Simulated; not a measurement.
# Ge2KAgBa, PBE: a self-consistent calculation at fixed positions

Program: an electronic-structure code (development build), plane waves with its own PAW datasets. The cell is a crystal's, with a point defect. It was generated, and needn't be a real material.

## Input

Lengths are in Å, energies in eV and positions fractional. Keys for the starting density, mixing and convergence are left out.

```yaml
crystal:
  lattice:
    - [0.008312, 4.74189, 0.09958]
    - [4.685933, 0.008312, -0.02748]
    - [2.379192, 2.258888, -5.437072]
  atoms:
    - { symbol: Ge, position: [0.416794, 0.362532, 0.217453] }
    - { symbol: Ge, position: [0.615529, 0.617518, 0.755352] }
    - { symbol: K, position: [0.713749, 0.247166, 0.501004] }
    - { symbol: Ag, position: [0.237192, 0.742095, 0.498486] }
    - { symbol: Ba, position: [0.017207, 0.985074, 0.007915] }
kpoints:
  mp_grid: { grid: [4, 4, 4], shift: [0.0, 0.5, 0.0] }
magnetization:
  spin_polarized: false
scf:
  occupations: { method: fermi_dirac, width: 0.0138 }
  lower_state_search: "off"
hamiltonian:
  pseudopotentials: { kind: paw }
  xc: pbe
basis:
  ecutwfc: 420
```

## Result

- Free energy: -23667.1646 eV per cell, -4733.4329 eV per atom (its zero depends on the PAW datasets)
- Energy extrapolated to zero smearing: -23667.1629 eV per cell
- Valence electrons: 66
- k-points at the start of the run: 32
- Spin: not polarised

Electrons near each atom are the smooth valence density's integral over a sphere (radii in Å: Ge 1.40, K 1.40, Ag 1.40, Ba 1.40). The spheres may overlap, only waves up to 11 Å⁻¹ are summed, and the values aren't ionic charges.

| Atom | Electrons |
|---|---|
| Ge 1 | 12.95 |
| Ge 2 | 12.95 |
| K 3 | 8.17 |
| Ag 4 | 18.08 |
| Ba 5 | 7.39 |

Long-wave Fourier components of the smooth valence density, as its integral over the cell times exp(-iG·r), in electrons:

| h k l | d, Å | Re | Im |
|---|---|---|---|
| 0 0 1 | 5.469 | -14.1 | -0.22 |
| 1 0 0 | 4.417 | -13.2 | -7.79 |
| 0 1 1 | 4.326 | -11.7 | -11.3 |
| 0 1 0 | 4.289 | -11.0 | 8.40 |
| 1 0 1 | 4.283 | -9.99 | 8.37 |
| 1 1 1 | 3.338 | 5.74 | -2.50 |
| 1 -1 0 | 3.325 | 4.91 | -5.64 |
| 1 0 -1 | 2.951 | 12.7 | 5.65 |
| 0 1 2 | 2.894 | 11.7 | 9.57 |
| 1 -1 -1 | 2.891 | 25.5 | -0.56 |
| 1 1 0 | 2.877 | 22.7 | 2.60 |
| 0 1 -1 | 2.861 | 15.3 | -7.17 |
| 1 0 2 | 2.833 | 15.4 | -7.14 |
| 1 1 2 | 2.823 | 21.2 | 2.74 |

This state isn't known to be the ground state.
